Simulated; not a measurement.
# AuAg2Te4, PBE: a self-consistent calculation at fixed positions

Program: an electronic-structure code (development build), plane waves with its own PAW datasets. The cell is a crystal's, with a point defect. It was generated, and needn't be a real material.

## Input

Lengths are in Å, energies in eV and positions fractional. Keys for the starting density, mixing and convergence are left out.

```yaml
crystal:
  lattice:
    - [5.050772, -0.02013, 0.057279]
    - [-0.01736, 4.368534, -0.030618]
    - [0.088251, -0.051549, 7.382757]
  atoms:
    - { symbol: Au, position: [0.002383, 0.986097, 0.477292] }
    - { symbol: Ag, position: [0.512064, 0.445481, 0.025108] }
    - { symbol: Ag, position: [0.45331, 0.486717, 0.513616] }
    - { symbol: Te, position: [0.614018, 0.047795, 0.242275] }
    - { symbol: Te, position: [0.387693, 0.035734, 0.756223] }
    - { symbol: Te, position: [0.120847, 0.541009, 0.226567] }
    - { symbol: Te, position: [0.908082, 0.510494, 0.720586] }
kpoints:
  mp_grid: { grid: [4, 4, 3], shift: [0.5, 0.5, 0.0] }
magnetization:
  spin_polarized: false
scf:
  occupations: { method: fermi_dirac }
  lower_state_search: "off"
hamiltonian:
  pseudopotentials: { kind: paw }
  xc: pbe
basis:
  ecutwfc: 420
```

## Result

- Free energy: -56247.2943 eV per cell, -8035.3278 eV per atom (its zero depends on the PAW datasets)
- Energy extrapolated to zero smearing: -56247.2349 eV per cell
- Valence electrons: 121
- k-points at the start of the run: 24
- Spin: not polarised

Electrons near each atom are the smooth valence density's integral over a sphere (radii in Å: Au 1.40, Ag 1.40, Te 1.40). The spheres may overlap, only waves up to 11 Å⁻¹ are summed, and the values aren't ionic charges.

| Atom | Electrons |
|---|---|
| Au 1 | 17.93 |
| Ag 2 | 18.35 |
| Ag 3 | 18.18 |
| Te 4 | 14.21 |
| Te 5 | 14.12 |
| Te 6 | 14.18 |
| Te 7 | 14.06 |

Long-wave Fourier components of the smooth valence density, as its integral over the cell times exp(-iG·r), in electrons:

| h k l | d, Å | Re | Im |
|---|---|---|---|
| 0 0 1 | 7.381 | -16.6 | -3.81 |
| 1 0 0 | 5.050 | -15.3 | -5.42 |
| 0 1 0 | 4.368 | -15.4 | -7.56 |
| 1 0 1 | 4.213 | -14.7 | 3.62 |
| 1 0 -1 | 4.123 | -17.6 | 3.17 |
| 0 1 -1 | 3.782 | -12.1 | -3.68 |
| 0 1 1 | 3.736 | -10.5 | -5.79 |
| 0 0 2 | 3.690 | -1.58 | -10.4 |
| 1 -1 0 | 3.316 | 5.69 | -9.22 |
| 1 1 0 | 3.291 | 9.59 | 17.0 |
| 1 -1 1 | 3.054 | 7.30 | -3.62 |
| 1 0 2 | 3.013 | -11.4 | 3.15 |
| 1 1 1 | 3.011 | 14.0 | -9.08 |
| 1 1 -1 | 3.001 | -35.9 | 9.17 |

This state isn't known to be the ground state.
